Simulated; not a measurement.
# Li2B4O6, r2SCAN: a self-consistent calculation at fixed positions

Program: an electronic-structure code (development build), plane waves with its own PAW datasets. The cell is a known structure type with other elements put in, then strained and with its atoms displaced. It was generated, and needn't be a real material.

## Input

Lengths are in Å, energies in eV and positions fractional. Keys for the starting density, mixing and convergence are left out.

```yaml
crystal:
  lattice:
    - [4.546593, 0.002048, -0.01573]
    - [2.233232, 3.970749, -0.017351]
    - [1.771408, 1.432718, 5.215618]
  atoms:
    - { symbol: Li, position: [0.705238, 0.126058, 0.167334] }
    - { symbol: Li, position: [0.243323, 0.861829, 0.83566] }
    - { symbol: B, position: [0.346031, 0.753518, 0.317066] }
    - { symbol: B, position: [0.629214, 0.264625, 0.67048] }
    - { symbol: B, position: [0.036492, 0.403318, 0.274349] }
    - { symbol: B, position: [0.929693, 0.580396, 0.729961] }
    - { symbol: O, position: [0.127359, 0.67706, 0.21531] }
    - { symbol: O, position: [0.902151, 0.292247, 0.800342] }
    - { symbol: O, position: [0.323614, 0.095274, 0.258048] }
    - { symbol: O, position: [0.686979, 0.852955, 0.745504] }
    - { symbol: O, position: [0.230454, 0.600981, 0.680947] }
    - { symbol: O, position: [0.724492, 0.423961, 0.358616] }
kpoints:
  mp_grid: { grid: [5, 5, 4], shift: [0.0, 0.5, 0.0] }
magnetization:
  spin_polarized: false
scf:
  occupations: { method: fermi_dirac }
  lower_state_search: "off"
hamiltonian:
  pseudopotentials: { kind: paw }
  xc: r2scan
basis:
  ecutwfc: 500
```

## Result

- Free energy: -4449.8366 eV per cell, -370.8197 eV per atom (its zero depends on the PAW datasets)
- Energy extrapolated to zero smearing: -4449.7872 eV per cell
- Valence electrons: 54
- k-points at the start of the run: 51
- Spin: not polarised

Electrons near each atom are the smooth valence density's integral over a sphere (radii in Å: Li 1.40, B 1.15, O 0.95). The spheres may overlap, only waves up to 11 Å⁻¹ are summed, and the values aren't ionic charges.

| Atom | Electrons |
|---|---|
| Li 1 | 4.03 |
| Li 2 | 4.56 |
| B 3 | 3.98 |
| B 4 | 3.14 |
| B 5 | 5.60 |
| B 6 | 6.81 |
| O 7 | 6.00 |
| O 8 | 6.04 |
| O 9 | 6.08 |
| O 10 | 6.11 |
| O 11 | 5.98 |
| O 12 | 6.05 |

Long-wave Fourier components of the smooth valence density, as its integral over the cell times exp(-iG·r), in electrons:

| h k l | d, Å | Re | Im |
|---|---|---|---|
| 0 0 1 | 5.225 | -3.17 | 0.52 |
| 1 0 0 | 3.913 | 4.02 | -0.62 |
| 0 1 0 | 3.831 | -4.92 | 1.55 |
| 1 1 1 | 3.736 | -2.31 | 0.38 |
| 1 1 0 | 3.614 | 1.48 | -0.76 |
| 0 1 1 | 3.567 | 1.06 | -0.84 |
| 1 0 1 | 3.399 | -3.65 | 1.34 |
| 1 0 -1 | 2.919 | 7.66 | -2.79 |
| 0 1 -1 | 2.763 | 7.85 | 0.47 |
| 1 1 2 | 2.673 | 16.7 | 0.46 |
| 0 0 2 | 2.613 | -23.1 | 1.75 |
| 1 1 -1 | 2.542 | -0.35 | 0.56 |
| 0 1 2 | 2.482 | 4.25 | -2.89 |
| 1 0 2 | 2.350 | -6.90 | 2.36 |

This state isn't known to be the ground state.
